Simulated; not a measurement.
# CoF4, a composed functional: a self-consistent calculation at fixed positions

Program: an electronic-structure code (development build), plane waves with its own PAW datasets. The cell is a known structure type with other elements put in, at an estimated volume. It was generated, and needn't be a real material.

## Input

Lengths are in Å, energies in eV and positions fractional. Keys for the starting density, mixing and convergence are left out.

```yaml
crystal:
  lattice:
    - [0.0, 3.968462, 0.0]
    - [3.968462, 0.0, 0.0]
    - [1.984231, 1.984231, -3.948996]
  atoms:
    - { symbol: Co, position: [0.0, 0.0, 0.0], spin: 3.0 }
    - { symbol: F, position: [0.5, 0.0, 0.0], spin: 0.0 }
    - { symbol: F, position: [0.0, 0.5, 0.0], spin: 0.0 }
    - { symbol: F, position: [0.2277, 0.2277, 0.5446], spin: 0.0 }
    - { symbol: F, position: [0.7723, 0.7723, 0.4554], spin: 0.0 }
kpoints:
  mp_grid: { grid: [5, 5, 5], shift: [0, 0, 0] }
magnetization:
  spin_polarized: true
scf:
  occupations: { method: fermi_dirac }
hamiltonian:
  pseudopotentials: { kind: paw }
  xc:
    exchange: pbe
    correlation: pbe
    exx: { coeff: 0.301, omega: 0.189 }
basis:
  ecutwfc: 420
```

## Result

- Free energy: -8352.4207 eV per cell, -1670.4841 eV per atom (its zero depends on the PAW datasets)
- Energy extrapolated to zero smearing: -8352.4207 eV per cell
- Valence electrons: 45
- k-points at the start of the run: 18
- Spin: collinear
- Total spin moment of the cell: about 5.0 μB

Electrons near each atom are the smooth valence density's integral over a sphere (radii in Å: Co 1.39, F 0.96). The spheres may overlap, only waves up to 11 Å⁻¹ are summed, and the values aren't ionic charges. The spin moments are the program's own, from other spheres that don't overlap.

| Atom | Electrons | Spin moment, μB |
|---|---|---|
| Co 1 | 16.95 | 3.45 |
| F 2 | 6.72 | 0.24 |
| F 3 | 6.72 | 0.24 |
| F 4 | 6.64 | 0.42 |
| F 5 | 6.64 | 0.42 |

Long-wave Fourier components of the smooth valence density, as its integral over the cell times exp(-iG·r), in electrons:

| h k l | d, Å | Re | Im |
|---|---|---|---|
| 0 0 1 | 3.949 | 13.9 | 0.00 |
| 0 1 0 | 3.546 | 14.5 | 0.00 |
| 1 0 0 | 3.546 | 14.5 | 0.00 |
| 0 1 1 | 3.546 | 14.5 | 0.00 |
| 1 0 1 | 3.546 | 14.5 | 0.00 |
| 1 1 1 | 2.806 | 11.5 | 0.00 |
| 1 -1 0 | 2.806 | 11.5 | 0.00 |
| 1 1 0 | 2.287 | -7.40 | 0.00 |
| 1 -1 1 | 2.287 | -7.40 | 0.00 |
| 1 -1 -1 | 2.287 | -7.40 | 0.00 |
| 1 1 2 | 2.287 | -7.40 | 0.00 |
| 0 1 -1 | 2.194 | 6.36 | 0.00 |
| 1 0 -1 | 2.194 | 6.36 | 0.00 |
| 0 1 2 | 2.194 | 6.36 | 0.00 |

This state isn't known to be the ground state.
